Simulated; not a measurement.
# Y2O4H2, PBE: a self-consistent calculation at fixed positions

Program: an electronic-structure code (development build), plane waves with its own PAW datasets. The cell is a known structure type with other elements put in, at an estimated volume. It was generated, and needn't be a real material.

## Input

Lengths are in Å, energies in eV and positions fractional. Keys for the starting density, mixing and convergence are left out.

```yaml
crystal:
  lattice:
    - [5.450574, 0.0, 0.0]
    - [0.0, 4.818299, 0.0]
    - [0.0, 0.0, 3.357563]
  atoms:
    - { symbol: "Y", position: [0.0, 0.2617, 0.0], spin: 0.125 }
    - { symbol: "Y", position: [0.5, 0.7383, 0.5], spin: 0.125 }
    - { symbol: O, position: [0.3788, 0.4814, 0.0], spin: 0.125 }
    - { symbol: O, position: [0.8788, 0.5186, 0.5], spin: 0.125 }
    - { symbol: O, position: [0.6708, 0.0142, 0.0], spin: 0.125 }
    - { symbol: O, position: [0.1708, 0.9858, 0.5], spin: 0.125 }
    - { symbol: H, position: [0.5275, 0.211, 0.0], spin: 0.125 }
    - { symbol: H, position: [0.0275, 0.789, 0.5], spin: 0.125 }
kpoints:
  mp_grid: { grid: [4, 4, 5], shift: [0.5, 0.0, 0.0] }
magnetization:
  spin_polarized: true
scf:
  occupations: { method: fermi_dirac, width: 0.0518 }
hamiltonian:
  pseudopotentials: { kind: paw }
  xc: pbe
basis:
  ecutwfc: 420
total_charge: -1.0
```

## Result

- Free energy: -9996.2764 eV per cell, -1249.5345 eV per atom (its zero depends on the PAW datasets)
- Energy extrapolated to zero smearing: -9996.2598 eV per cell
- Valence electrons: 49
- k-points at the start of the run: 18
- Spin: collinear, with every site's spin moment under 0.01 μB

Electrons near each atom are the smooth valence density's integral over a sphere (radii in Å: Y 1.40, O 0.95, H 0.66). The spheres may overlap, only waves up to 11 Å⁻¹ are summed, and the values aren't ionic charges.

| Atom | Electrons |
|---|---|
| Y 1 | 9.34 |
| Y 2 | 9.34 |
| O 3 | 5.76 |
| O 4 | 5.76 |
| O 5 | 5.80 |
| O 6 | 5.80 |
| H 7 | 0.66 |
| H 8 | 0.66 |

Long-wave Fourier components of the smooth valence density, as its integral over the cell times exp(-iG·r), in electrons:

| h k l | d, Å | Re | Im |
|---|---|---|---|
| 0 1 0 | 4.818 | -0.83 | 0.00 |
| 1 1 0 | 3.610 | 0.19 | -10.3 |
| 1 -1 0 | 3.610 | -0.19 | 10.3 |
| 1 0 1 | 2.859 | -1.44 | 1.76 |
| 1 0 -1 | 2.859 | -1.44 | 1.76 |
| 0 1 1 | 2.755 | 0.00 | -12.3 |
| 0 1 -1 | 2.755 | 0.00 | -12.3 |
| 2 0 0 | 2.725 | 6.22 | 1.07 |
| 1 1 1 | 2.459 | 1.12 | 12.1 |
| 1 1 -1 | 2.459 | 1.12 | 12.1 |
| 1 -1 1 | 2.459 | 1.12 | 12.1 |
| 1 -1 -1 | 2.459 | 1.12 | 12.1 |
| 0 2 0 | 2.409 | 6.36 | 0.00 |
| 2 1 0 | 2.372 | -4.85 | -13.9 |

This state isn't known to be the ground state.
